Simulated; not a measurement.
# Zn2Rh2, r2SCAN: a self-consistent calculation at fixed positions

Program: an electronic-structure code (development build), plane waves with its own PAW datasets. The cell is a known structure type with other elements put in, at an estimated volume. It was generated, and needn't be a real material.

## Input

Lengths are in Å, energies in eV and positions fractional. Keys for the starting density, mixing and convergence are left out.

```yaml
crystal:
  lattice:
    - [4.109248, 0.0, 0.0]
    - [0.0, 4.109248, 0.0]
    - [0.0, 0.0, 3.353547]
  atoms:
    - { symbol: Zn, position: [0.0, 0.5, 0.5] }
    - { symbol: Zn, position: [0.5, 0.0, 0.5] }
    - { symbol: Rh, position: [0.0, 0.0, 0.0] }
    - { symbol: Rh, position: [0.5, 0.5, 0.0] }
kpoints:
  mp_grid: { grid: [5, 5, 5], shift: [0.0, 0.0, 0.0] }
magnetization:
  spin_polarized: false
scf:
  occupations: { method: gaussian, width: 0.0655 }
  lower_state_search: "off"
hamiltonian:
  pseudopotentials: { kind: paw }
  xc: r2scan
basis:
  ecutwfc: 500
```

## Result

- Free energy: -19483.3555 eV per cell, -4870.8389 eV per atom (its zero depends on the PAW datasets)
- Energy extrapolated to zero smearing: -19483.3503 eV per cell
- Valence electrons: 58
- k-points at the start of the run: 18
- Spin: not polarised

Electrons near each atom are the smooth valence density's integral over a sphere (radii in Å: Zn 1.40, Rh 1.40). The spheres may overlap, only waves up to 11 Å⁻¹ are summed, and the values aren't ionic charges.

| Atom | Electrons |
|---|---|
| Zn 1 | 11.50 |
| Zn 2 | 11.50 |
| Rh 3 | 16.34 |
| Rh 4 | 16.34 |

Long-wave Fourier components of the smooth valence density, as the integral over the cell of the density times exp(-iG·r), in electrons:

| h k l | d, Å | Re | Im |
|---|---|---|---|
| 0 0 1 | 3.353 | 5.49 | 0.00 |
| 1 1 0 | 2.906 | 4.28 | 0.00 |
| 1 -1 0 | 2.906 | 4.28 | 0.00 |
| 1 1 1 | 2.196 | 29.0 | 0.00 |
| 1 1 -1 | 2.196 | 29.0 | 0.00 |
| 1 -1 1 | 2.196 | 29.0 | 0.00 |
| 1 -1 -1 | 2.196 | 29.0 | 0.00 |
| 0 2 0 | 2.055 | 27.0 | 0.00 |
| 2 0 0 | 2.055 | 27.0 | 0.00 |
| 0 2 1 | 1.752 | -0.71 | 0.00 |
| 0 2 -1 | 1.752 | -0.71 | 0.00 |
| 2 0 1 | 1.752 | -0.71 | 0.00 |
| 2 0 -1 | 1.752 | -0.71 | 0.00 |
| 0 0 2 | 1.677 | 20.6 | 0.00 |

This state isn't known to be the ground state.
